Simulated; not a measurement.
# Br4B4H20N4, r2SCAN: a self-consistent calculation at fixed positions

Program: an electronic-structure code (development build), plane waves with its own PAW datasets. The cell is a crystal's, with a point defect. It was generated, and needn't be a real material.

## Input

Lengths are in Å, energies in eV and positions fractional. Keys for the starting density, mixing and convergence are left out.

```yaml
crystal:
  lattice:
    - [7.1823, 5.950571, 0.011222]
    - [3.620887, -3.008937, 0.2124]
    - [-0.269676, 0.289473, -8.709853]
  atoms:
    - { symbol: Br, position: [0.332651, 0.341829, 0.156042] }
    - { symbol: Br, position: [0.82887, 0.341129, 0.152244] }
    - { symbol: Br, position: [0.171495, 0.653168, 0.655233] }
    - { symbol: Br, position: [0.675417, 0.653611, 0.658334] }
    - { symbol: B, position: [0.428628, 0.146388, 0.973532] }
    - { symbol: B, position: [0.927791, 0.138421, 0.972131] }
    - { symbol: B, position: [0.068455, 0.862728, 0.475535] }
    - { symbol: H, position: [0.565108, 0.859826, 0.47626] }
    - { symbol: "N", position: [0.054845, 0.891215, 0.036909] }
    - { symbol: "N", position: [0.556827, 0.896374, 0.04696] }
    - { symbol: "N", position: [0.448531, 0.11432, 0.551507] }
    - { symbol: "N", position: [0.95275, 0.105128, 0.54694] }
    - { symbol: H, position: [0.484583, 0.299892, 0.904425] }
    - { symbol: H, position: [0.980022, 0.327295, 0.908311] }
    - { symbol: H, position: [0.01926, 0.701473, 0.406365] }
    - { symbol: B, position: [0.511562, 0.689965, 0.406066] }
    - { symbol: H, position: [0.340236, 0.031988, 0.907477] }
    - { symbol: H, position: [0.840656, 0.028589, 0.91128] }
    - { symbol: H, position: [0.157309, 0.973474, 0.41273] }
    - { symbol: H, position: [0.659474, 0.969402, 0.411642] }
    - { symbol: H, position: [0.110672, 0.783344, 0.955671] }
    - { symbol: H, position: [0.612027, 0.788747, 0.957674] }
    - { symbol: H, position: [0.396926, 0.214156, 0.450635] }
    - { symbol: H, position: [0.887979, 0.208317, 0.44472] }
    - { symbol: H, position: [0.002971, 0.748932, 0.117807] }
    - { symbol: H, position: [0.514361, 0.735529, 0.115247] }
    - { symbol: H, position: [0.4987, 0.252183, 0.612739] }
    - { symbol: H, position: [0.994021, 0.244085, 0.614966] }
    - { symbol: H, position: [0.133282, 0.99498, 0.120956] }
    - { symbol: H, position: [0.624616, 0.988338, 0.116335] }
    - { symbol: H, position: [0.365072, 0.007627, 0.621564] }
    - { symbol: H, position: [0.870803, 0.009684, 0.615083] }
kpoints:
  mp_grid: { grid: [2, 4, 2], shift: [0.0, 0.5, 0.0] }
magnetization:
  spin_polarized: false
scf:
  occupations: { method: fermi_dirac }
  lower_state_search: "off"
hamiltonian:
  pseudopotentials: { kind: paw }
  xc: r2scan
total_charge: 2
basis:
  ecutwfc: 500
```

## Result

- Free energy: -13656.4621 eV per cell, -426.7644 eV per atom (its zero depends on the PAW datasets)
- Energy extrapolated to zero smearing: -13656.2940 eV per cell
- Valence electrons: 78
- k-points at the start of the run: 8
- Spin: not polarised

Electrons near each atom are the smooth valence density's integral over a sphere (radii in Å: Br 1.40, B 1.15, H 0.66, N 1.02). The spheres may overlap, only waves up to 11 Å⁻¹ are summed, and the values aren't ionic charges.

| Atom | Electrons |
|---|---|
| Br 1 | 6.13 |
| Br 2 | 6.15 |
| Br 3 | 6.04 |
| Br 4 | 5.90 |
| B 5 | 3.53 |
| B 6 | 3.54 |
| B 7 | 3.76 |
| H 8 | 0.78 |
| N 9 | 5.37 |
| N 10 | 5.49 |
| N 11 | 5.23 |
| N 12 | 5.45 |
| H 13 | 0.80 |
| H 14 | 0.72 |
| H 15 | 0.88 |
| B 16 | 2.23 |
| H 17 | 0.78 |
| H 18 | 0.82 |
| H 19 | 0.77 |
| H 20 | 0.46 |
| H 21 | 1.12 |
| H 22 | 1.02 |
| H 23 | 0.80 |
| H 24 | 0.70 |
| H 25 | 0.69 |
| H 26 | 0.76 |
| H 27 | 0.99 |
| H 28 | 1.03 |
| H 29 | 0.70 |
| H 30 | 0.98 |
| H 31 | 0.66 |
| H 32 | 0.73 |

Long-wave Fourier components of the smooth valence density, as its integral over the cell times exp(-iG·r), in electrons:

| h k l | d, Å | Re | Im |
|---|---|---|---|
| 1 0 0 | 9.166 | 0.05 | -0.53 |
| 0 0 1 | 8.683 | 0.70 | -0.01 |
| 1 0 1 | 6.345 | -0.52 | 1.91 |
| 1 0 -1 | 6.263 | -0.46 | 0.23 |
| 0 1 0 | 4.613 | 12.1 | -0.34 |
| 2 0 0 | 4.583 | 13.6 | 0.64 |
| 1 1 0 | 4.465 | 1.62 | 0.03 |
| 0 0 2 | 4.341 | 19.5 | -20.5 |
| 0 1 -1 | 4.236 | 5.86 | -3.00 |
| 1 1 -1 | 4.109 | -1.03 | 0.78 |
| 2 0 1 | 4.075 | 4.59 | 1.45 |
| 2 0 -1 | 4.032 | -5.27 | 2.32 |
| 1 0 2 | 3.943 | 1.64 | -0.24 |
| 0 1 1 | 3.928 | -2.93 | -1.65 |

This state isn't known to be the ground state.
